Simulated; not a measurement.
# Nb2Rh4Se8K2, r2SCAN: a self-consistent calculation at fixed positions

Program: an electronic-structure code (development build), plane waves with its own PAW datasets. The cell is a known structure type with other elements put in, then strained and with its atoms displaced. It was generated, and needn't be a real material.

## Input

Lengths are in Å, energies in eV and positions fractional. Keys for the starting density, mixing and convergence are left out.

```yaml
crystal:
  lattice:
    - [-7.703049, -0.175209, 0.08665]
    - [-0.064186, 0.063458, 5.693295]
    - [0.183234, 9.480885, 2.951931]
  atoms:
    - { symbol: Nb, position: [0.741125, 0.388919, 0.223289] }
    - { symbol: Nb, position: [0.25541, 0.613496, 0.782492] }
    - { symbol: Rh, position: [0.002409, 0.482542, 0.005584] }
    - { symbol: Rh, position: [0.49584, 0.485559, 0.000947] }
    - { symbol: Se, position: [0.751807, 0.746157, 0.008872] }
    - { symbol: Se, position: [0.244499, 0.746991, 0.996892] }
    - { symbol: K, position: [0.747687, 0.931727, 0.638825] }
    - { symbol: K, position: [0.246924, 0.568085, 0.364915] }
    - { symbol: Se, position: [0.754644, 0.533069, 0.42461] }
    - { symbol: Se, position: [0.250007, 0.964262, 0.573104] }
    - { symbol: Rh, position: [0.747198, 0.901161, 0.219452] }
    - { symbol: Rh, position: [0.243999, 0.104914, 0.782405] }
    - { symbol: Se, position: [0.013303, 0.137166, 0.217419] }
    - { symbol: Se, position: [0.990356, 0.36077, 0.788589] }
    - { symbol: Se, position: [0.501217, 0.138644, 0.218926] }
    - { symbol: Se, position: [0.504688, 0.350989, 0.785739] }
kpoints:
  mp_grid: { grid: [3, 4, 2], shift: [0.5, 0.5, 0.0] }
magnetization:
  spin_polarized: false
scf:
  occupations: { method: gaussian, width: 0.2543 }
  lower_state_search: "off"
hamiltonian:
  pseudopotentials: { kind: paw }
  xc: r2scan
basis:
  ecutwfc: 500
```

## Result

- Free energy: -81709.7842 eV per cell, -5106.8615 eV per atom (its zero depends on the PAW datasets)
- Energy extrapolated to zero smearing: -81709.6182 eV per cell
- Valence electrons: 240
- k-points at the start of the run: 12
- Spin: not polarised

Electrons near each atom are the smooth valence density's integral over a sphere (radii in Å: Nb 1.40, Rh 1.40, Se 1.40, K 1.40). The spheres may overlap, only waves up to 11 Å⁻¹ are summed, and the values aren't ionic charges.

| Atom | Electrons |
|---|---|
| Nb 1 | 11.66 |
| Nb 2 | 11.63 |
| Rh 3 | 16.43 |
| Rh 4 | 16.45 |
| Se 5 | 15.25 |
| Se 6 | 15.33 |
| K 7 | 7.79 |
| K 8 | 7.79 |
| Se 9 | 15.19 |
| Se 10 | 15.17 |
| Rh 11 | 16.47 |
| Rh 12 | 16.40 |
| Se 13 | 15.18 |
| Se 14 | 15.17 |
| Se 15 | 15.37 |
| Se 16 | 15.20 |

Long-wave Fourier components of the smooth valence density, as its integral over the cell times exp(-iG·r), in electrons:

| h k l | d, Å | Re | Im |
|---|---|---|---|
| 0 0 1 | 9.440 | 48.6 | -1.61 |
| 1 0 0 | 7.696 | 0.36 | -0.44 |
| 1 0 -1 | 6.103 | -50.8 | -1.08 |
| 1 0 1 | 5.835 | 51.1 | -0.66 |
| 0 1 1 | 5.484 | -23.6 | -5.55 |
| 0 1 0 | 5.415 | -21.1 | -6.78 |
| 0 0 2 | 4.720 | -23.8 | 0.76 |
| 1 1 0 | 4.504 | -4.03 | -14.0 |
| 1 1 1 | 4.485 | 6.82 | 17.0 |
| 1 -1 -1 | 4.447 | -5.19 | 16.1 |
| 1 -1 0 | 4.356 | 3.54 | -15.4 |
| 0 1 2 | 4.270 | -30.8 | 17.6 |
| 0 1 -1 | 4.173 | -30.2 | 17.5 |
| 1 0 -2 | 4.108 | -7.63 | -1.98 |

This state isn't known to be the ground state.
